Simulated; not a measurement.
# Pt4I4Ca4, r2SCAN: a self-consistent calculation at fixed positions

Program: an electronic-structure code (development build), plane waves with its own PAW datasets. The cell is a known structure type with other elements put in, at an estimated volume. It was generated, and needn't be a real material.

## Input

Lengths are in Å, energies in eV and positions fractional. Keys for the starting density, mixing and convergence are left out.

```yaml
crystal:
  lattice:
    - [7.893355, 0.0, 0.0]
    - [0.0, 4.74035, 0.0]
    - [0.0, 0.0, 9.06001]
  atoms:
    - { symbol: Pt, position: [0.2702, 0.25, 0.3759] }
    - { symbol: Pt, position: [0.2298, 0.75, 0.8759] }
    - { symbol: Pt, position: [0.7702, 0.25, 0.1241] }
    - { symbol: Pt, position: [0.7298, 0.75, 0.6241] }
    - { symbol: I, position: [0.1484, 0.25, 0.065] }
    - { symbol: I, position: [0.3516, 0.75, 0.565] }
    - { symbol: I, position: [0.6484, 0.25, 0.435] }
    - { symbol: I, position: [0.8516, 0.75, 0.935] }
    - { symbol: Ca, position: [0.0291, 0.25, 0.6787] }
    - { symbol: Ca, position: [0.4709, 0.75, 0.1787] }
    - { symbol: Ca, position: [0.5291, 0.25, 0.8213] }
    - { symbol: Ca, position: [0.9709, 0.75, 0.3213] }
kpoints:
  mp_grid: { grid: [3, 4, 2], shift: [0.0, 0.0, 0.5] }
magnetization:
  spin_polarized: false
scf:
  occupations: { method: fermi_dirac }
  lower_state_search: "off"
hamiltonian:
  pseudopotentials: { kind: paw }
  xc: r2scan
total_charge: -2
basis:
  ecutwfc: 500
```

## Result

- Free energy: -87529.6402 eV per cell, -7294.1367 eV per atom (its zero depends on the PAW datasets)
- Energy extrapolated to zero smearing: -87529.5198 eV per cell
- Valence electrons: 182
- k-points at the start of the run: 6
- Spin: not polarised

Electrons near each atom are the smooth valence density's integral over a sphere (radii in Å: Pt 1.40, I 1.40, Ca 1.40). The spheres may overlap, only waves up to 11 Å⁻¹ are summed, and the values aren't ionic charges.

| Atom | Electrons |
|---|---|
| Pt 1 | 16.95 |
| Pt 2 | 16.95 |
| Pt 3 | 16.95 |
| Pt 4 | 16.95 |
| I 5 | 15.13 |
| I 6 | 15.13 |
| I 7 | 15.13 |
| I 8 | 15.13 |
| Ca 9 | 8.33 |
| Ca 10 | 8.33 |
| Ca 11 | 8.33 |
| Ca 12 | 8.33 |

Long-wave Fourier components of the smooth valence density, as its integral over the cell times exp(-iG·r), in electrons:

| h k l | d, Å | Re | Im |
|---|---|---|---|
| 1 0 1 | 5.952 | 23.5 | 0.00 |
| 1 0 -1 | 5.952 | 23.5 | 0.00 |
| 0 0 2 | 4.530 | 18.6 | 0.00 |
| 0 1 1 | 4.200 | -34.3 | 0.00 |
| 0 1 -1 | 4.200 | 34.3 | 0.00 |
| 2 0 0 | 3.947 | -41.3 | 0.00 |
| 1 0 2 | 3.929 | 20.9 | 0.00 |
| 1 0 -2 | 3.929 | -20.9 | 0.00 |
| 1 1 1 | 3.708 | 3.75 | 0.00 |
| 1 1 -1 | 3.708 | 3.75 | 0.00 |
| 1 -1 1 | 3.708 | -3.75 | 0.00 |
| 1 -1 -1 | 3.708 | -3.75 | 0.00 |
| 2 0 1 | 3.618 | -0.72 | 0.00 |
| 2 0 -1 | 3.618 | 0.72 | 0.00 |

This state isn't known to be the ground state.
